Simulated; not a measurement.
# Cs2PtI6, a composed functional: a self-consistent calculation at fixed positions

Program: an electronic-structure code (development build), plane waves with its own PAW datasets. The cell is a known structure type with other elements put in, then strained and with its atoms displaced. It was generated, and needn't be a real material.

## Input

Lengths are in Å, energies in eV and positions fractional. Keys for the starting density, mixing and convergence are left out.

```yaml
crystal:
  lattice:
    - [0.009407, 5.78489, 6.047564]
    - [5.773593, 0.082224, 5.974747]
    - [5.743854, 5.682334, 0.111963]
  atoms:
    - { symbol: Cs, position: [0.246118, 0.254167, 0.245479] }
    - { symbol: Cs, position: [0.756911, 0.749827, 0.744406] }
    - { symbol: Pt, position: [0.991353, 0.010156, 0.005344] }
    - { symbol: I, position: [0.757191, 0.233411, 0.240502] }
    - { symbol: I, position: [0.235919, 0.756373, 0.245125] }
    - { symbol: I, position: [0.229941, 0.771301, 0.754347] }
    - { symbol: I, position: [0.759538, 0.237099, 0.763041] }
    - { symbol: I, position: [0.236463, 0.237852, 0.755836] }
    - { symbol: I, position: [0.766131, 0.75878, 0.24062] }
kpoints:
  mp_grid: { grid: [3, 3, 3], shift: [0.5, 0.5, 0.5] }
magnetization:
  spin_polarized: false
scf:
  occupations: { method: methfessel_paxton, width: 0.1334 }
  lower_state_search: "off"
hamiltonian:
  pseudopotentials: { kind: paw }
  xc: { exchange: { rpw86: 0.88, rpbe: 0.12 }, correlation: vwn5 }
basis:
  ecutwfc: 420
```

## Result

- Free energy: -69992.8235 eV per cell, -7776.9804 eV per atom (its zero depends on the PAW datasets)
- Energy extrapolated to zero smearing: -69992.8239 eV per cell
- Valence electrons: 138
- k-points at the start of the run: 14
- Spin: not polarised

Electrons near each atom are the smooth valence density's integral over a sphere (radii in Å: Cs 1.40, Pt 1.40, I 1.40). The spheres may overlap, only waves up to 11 Å⁻¹ are summed, and the values aren't ionic charges.

| Atom | Electrons |
|---|---|
| Cs 1 | 6.67 |
| Cs 2 | 6.67 |
| Pt 3 | 16.84 |
| I 4 | 15.13 |
| I 5 | 15.10 |
| I 6 | 15.09 |
| I 7 | 15.10 |
| I 8 | 15.08 |
| I 9 | 15.08 |

Long-wave Fourier components of the smooth valence density, as the integral over the cell of the density times exp(-iG·r), in electrons:

| h k l | d, Å | Re | Im |
|---|---|---|---|
| 1 1 1 | 6.770 | 23.6 | -0.51 |
| 1 0 0 | 6.757 | 24.2 | 0.95 |
| 0 1 0 | 6.646 | 23.2 | -0.97 |
| 0 0 1 | 6.601 | 20.4 | -0.53 |
| 1 1 0 | 5.953 | 32.1 | 1.83 |
| 0 1 1 | 5.754 | 31.8 | -1.31 |
| 1 0 1 | 5.690 | 31.6 | 2.08 |
| 2 1 1 | 4.180 | -1.63 | 1.50 |
| 1 2 1 | 4.151 | -1.56 | -2.01 |
| 1 0 -1 | 4.123 | -2.02 | 1.67 |
| 1 -1 0 | 4.053 | -1.81 | -0.05 |
| 0 1 -1 | 4.050 | -2.22 | -2.73 |
| 1 1 2 | 4.038 | -2.19 | -1.06 |
| 2 2 1 | 3.601 | 11.0 | -0.50 |

This state isn't known to be the ground state.
